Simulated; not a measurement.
# Tb2O2Br2, LDA +U: a self-consistent calculation at fixed positions

Program: an electronic-structure code (development build), plane waves with its own PAW datasets. The cell is a known structure type with other elements put in, at an estimated volume. It was generated, and needn't be a real material.

## Input

Lengths are in Å, energies in eV and positions fractional. Keys for the starting density, mixing and convergence are left out.

```yaml
crystal:
  lattice:
    - [3.72332004, 0.0, 0.0]
    - [0.0, 3.72332004, 0.0]
    - [0.0, 0.0, 8.56559367]
  atoms:
    - { symbol: Tb, position: [0.0, 0.5, 0.12] }
    - { symbol: Tb, position: [0.5, 0.0, 0.88] }
    - { symbol: O, position: [0.0, 0.0, 0.0] }
    - { symbol: O, position: [0.5, 0.5, 0.0] }
    - { symbol: Br, position: [0.0, 0.5, 0.675] }
    - { symbol: Br, position: [0.5, 0.0, 0.325] }
kpoints:
  mp_grid: { grid: [5, 5, 2], shift: [0.5, 0.5, 0.0] }
magnetization:
  spin_polarized: false
scf:
  occupations: { method: fermi_dirac, width: 0.0354 }
hamiltonian:
  pseudopotentials: { kind: paw }
  xc: lda
  hubbard:
    projectors: all-electron-ortho-atomic
    sites: [{ species: Tb, l: f, u_eff: 3.05 }]
basis:
  ecutwfc: 420
```

## Result

- Free energy: -25963.3858 eV per cell, -4327.2310 eV per atom (its zero depends on the PAW datasets)
- Energy extrapolated to zero smearing: -25963.3858 eV per cell
- Valence electrons: 64
- k-points at the start of the run: 26 (the crystal's symmetry wasn't imposed)
- Spin: not polarised

Electrons near each atom are the smooth valence density's integral over a sphere (radii in Å: Tb 1.40, O 0.95, Br 1.40). The spheres may overlap, only waves up to 11 Å⁻¹ are summed, and the values aren't ionic charges.

| Atom | Electrons |
|---|---|
| Tb 1 | 17.22 |
| Tb 2 | 17.22 |
| O 3 | 5.85 |
| O 4 | 5.85 |
| Br 5 | 6.07 |
| Br 6 | 6.07 |

Eigenvalues of the Hubbard occupation matrices (for one spin):

- Tb 1 4f: 0.03 0.04 0.05 0.99 1.00 1.00 1.00
- Tb 2 4f: 0.03 0.04 0.05 0.99 1.00 1.00 1.00

Long-wave Fourier components of the smooth valence density, as its integral over the cell times exp(-iG·r), in electrons:

| h k l | d, Å | Re | Im |
|---|---|---|---|
| 0 0 1 | 8.566 | 31.4 | 0.00 |
| 0 0 2 | 4.283 | 7.09 | 0.00 |
| 0 1 1 | 3.415 | 0.03 | 10.9 |
| 0 1 -1 | 3.415 | -0.03 | -10.9 |
| 1 0 1 | 3.415 | 0.00 | -10.9 |
| 1 0 -1 | 3.415 | 0.00 | 10.9 |
| 0 0 3 | 2.855 | -0.41 | 0.00 |
| 0 1 2 | 2.810 | 0.04 | 26.0 |
| 0 1 -2 | 2.810 | -0.04 | -26.0 |
| 1 0 2 | 2.810 | 0.00 | -26.0 |
| 1 0 -2 | 2.810 | 0.00 | 26.0 |
| 1 1 0 | 2.633 | -16.7 | 0.04 |
| 1 -1 0 | 2.633 | -16.7 | -0.04 |
| 1 1 1 | 2.517 | -4.88 | 0.03 |

This state isn't known to be the ground state.
